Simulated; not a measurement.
# Eu4As4Mn4F4, r2SCAN: a self-consistent calculation at fixed positions

Program: an electronic-structure code (development build), plane waves with its own PAW datasets. The cell is a slab in vacuum. It was generated, and needn't be a real material.

## Input

Lengths are in Å, energies in eV and positions fractional. Keys for the starting density, mixing and convergence are left out.

```yaml
crystal:
  lattice:
    - [4.06809, 0.0, 0.0]
    - [-0.270323, -10.019085, 0.0]
    - [0.0, 0.0, 23.64047166]
  atoms:
    - { symbol: Eu, position: [0.483852, 0.32968, 0.35955289] }
    - { symbol: Eu, position: [0.47396, 0.134203, 0.51089165] }
    - { symbol: Eu, position: [0.018978, 0.484154, 0.4822875] }
    - { symbol: Eu, position: [0.004397, 0.30409, 0.64044711] }
    - { symbol: As, position: [0.014328, 0.097569, 0.40939262] }
    - { symbol: As, position: [0.035585, 0.898661, 0.56023532] }
    - { symbol: As, position: [0.484223, 0.72408, 0.43086107] }
    - { symbol: As, position: [0.50195, 0.533629, 0.59060876] }
    - { symbol: Mn, position: [0.991263, 0.861475, 0.45956581] }
    - { symbol: Mn, position: [0.017372, 0.673522, 0.62030287] }
    - { symbol: Mn, position: [0.508348, 0.962539, 0.38073955] }
    - { symbol: Mn, position: [0.532614, 0.769805, 0.54110801] }
    - { symbol: F, position: [0.506578, 0.352865, 0.45919996] }
    - { symbol: F, position: [0.524239, 0.176501, 0.61709225] }
    - { symbol: F, position: [0.031999, 0.457124, 0.38071406] }
    - { symbol: F, position: [0.005946, 0.27048, 0.54333891] }
kpoints:
  mp_grid: { grid: [5, 2, 1], shift: [0.5, 0.5, 0.0] }
magnetization:
  spin_polarized: false
scf:
  occupations: { method: fermi_dirac }
hamiltonian:
  pseudopotentials: { kind: paw }
  xc: r2scan
efield:
  axis: 3
  dipole_correction: true
basis:
  ecutwfc: 500
```

## Result

- Free energy: -73410.7408 eV per cell, -4588.1713 eV per atom (its zero depends on the PAW datasets)
- Energy extrapolated to zero smearing: -73410.2134 eV per cell
- Valence electrons: 216
- k-points at the start of the run: 5
- Spin: not polarised

Electrons near each atom are the smooth valence density's integral over a sphere (radii in Å: Eu 1.40, As 1.40, Mn 1.40, F 0.96). The spheres may overlap, only waves up to 11 Å⁻¹ are summed, and the values aren't ionic charges.

| Atom | Electrons |
|---|---|
| Eu 1 | 14.72 |
| Eu 2 | 14.63 |
| Eu 3 | 14.64 |
| Eu 4 | 14.70 |
| As 5 | 14.16 |
| As 6 | 14.21 |
| As 7 | 14.05 |
| As 8 | 14.11 |
| Mn 9 | 14.38 |
| Mn 10 | 14.09 |
| Mn 11 | 14.12 |
| Mn 12 | 14.36 |
| F 13 | 6.76 |
| F 14 | 6.72 |
| F 15 | 6.73 |
| F 16 | 6.75 |

Long-wave Fourier components of the smooth valence density, as its integral over the cell times exp(-iG·r), in electrons:

| h k l | d, Å | Re | Im |
|---|---|---|---|
| 0 0 1 | 23.640 | -182 | -1.31 |
| 0 0 2 | 11.820 | 98.5 | 2.18 |
| 0 1 0 | 10.019 | -1.12 | -3.11 |
| 0 1 1 | 9.225 | -8.12 | -16.6 |
| 0 1 -1 | 9.225 | 3.74 | 9.68 |
| 0 0 3 | 7.880 | -11.9 | -2.32 |
| 0 1 2 | 7.643 | 17.7 | 35.8 |
| 0 1 -2 | 7.643 | 0.19 | -2.58 |
| 0 1 3 | 6.194 | -19.7 | -37.3 |
| 0 1 -3 | 6.194 | -5.28 | -7.61 |
| 0 0 4 | 5.910 | -38.3 | 1.74 |
| 0 1 4 | 5.090 | 11.1 | 14.6 |
| 0 1 -4 | 5.090 | 6.28 | 10.5 |
| 0 2 0 | 5.010 | -15.0 | 16.6 |

This state isn't known to be the ground state.
